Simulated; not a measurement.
# B2La5N6, PBE: a self-consistent calculation at fixed positions

Program: an electronic-structure code (development build), plane waves with its own PAW datasets. The cell is a slab in vacuum. It was generated, and needn't be a real material.

## Input

Lengths are in Å, energies in eV and positions fractional. Keys for the starting density, mixing and convergence are left out.

```yaml
crystal:
  lattice:
    - [9.347948, 0.0, 0.0]
    - [0.006448, 3.77986, 0.0]
    - [0.0, 0.0, 19.96479695]
  atoms:
    - { symbol: B, position: [0.699636, 0.636293, 0.53287664] }
    - { symbol: B, position: [0.555144, 0.648874, 0.60500168] }
    - { symbol: La, position: [0.475086, 0.143881, 0.49455257] }
    - { symbol: La, position: [0.801378, 0.148906, 0.64306398] }
    - { symbol: La, position: [0.875958, 0.135077, 0.45301159] }
    - { symbol: La, position: [0.194227, 0.661584, 0.37700844] }
    - { symbol: "N", position: [0.417387, 0.596952, 0.58147037] }
    - { symbol: "N", position: [0.867293, 0.642401, 0.55489576] }
    - { symbol: "N", position: [0.160227, 0.156438, 0.47192084] }
    - { symbol: "N", position: [0.919669, 0.654576, 0.35693602] }
    - { symbol: La, position: [0.139136, 0.630214, 0.56611717] }
    - { symbol: "N", position: [0.435648, 0.159395, 0.36437108] }
    - { symbol: "N", position: [0.6574, 0.653474, 0.45804386] }
kpoints:
  mp_grid: { grid: [2, 5, 1], shift: [0.0, 0.5, 0.0] }
magnetization:
  spin_polarized: false
scf:
  occupations: { method: fermi_dirac }
hamiltonian:
  pseudopotentials: { kind: paw }
  xc: pbe
basis:
  ecutwfc: 420
efield:
  axis: 3
  dipole_correction: true
```

## Result

- Free energy: -33869.0505 eV per cell, -2605.3116 eV per atom (its zero depends on the PAW datasets)
- Energy extrapolated to zero smearing: -33868.8183 eV per cell
- Valence electrons: 91
- k-points at the start of the run: 6
- Spin: not polarised

Electrons near each atom are the smooth valence density's integral over a sphere (radii in Å: B 1.15, La 1.40, N 1.02). The spheres may overlap, only waves up to 11 Å⁻¹ are summed, and the values aren't ionic charges.

| Atom | Electrons |
|---|---|
| B 1 | 3.34 |
| B 2 | 3.31 |
| La 3 | 8.24 |
| La 4 | 8.17 |
| La 5 | 8.17 |
| La 6 | 8.15 |
| N 7 | 4.99 |
| N 8 | 4.83 |
| N 9 | 4.63 |
| N 10 | 4.40 |
| La 11 | 8.19 |
| N 12 | 4.32 |
| N 13 | 4.79 |

Long-wave Fourier components of the smooth valence density, as the integral over the cell of the density times exp(-iG·r), in electrons:

| h k l | d, Å | Re | Im |
|---|---|---|---|
| 0 0 1 | 19.965 | -75.3 | -1.65 |
| 0 0 2 | 9.982 | 39.2 | 1.83 |
| 1 0 0 | 9.348 | 5.08 | 3.26 |
| 1 0 1 | 8.466 | -11.4 | -3.66 |
| 1 0 -1 | 8.466 | 5.42 | -0.66 |
| 1 0 2 | 6.823 | 7.65 | 2.88 |
| 1 0 -2 | 6.823 | -10.3 | -2.14 |
| 0 0 3 | 6.655 | -5.94 | 0.29 |
| 1 0 3 | 5.421 | 3.23 | -2.80 |
| 1 0 -3 | 5.421 | 5.49 | 1.97 |
| 0 0 4 | 4.991 | -8.94 | -3.43 |
| 2 0 0 | 4.674 | -1.33 | 6.34 |
| 2 0 1 | 4.551 | 0.28 | -6.51 |
| 2 0 -1 | 4.551 | 0.41 | -0.47 |

This state isn't known to be the ground state.
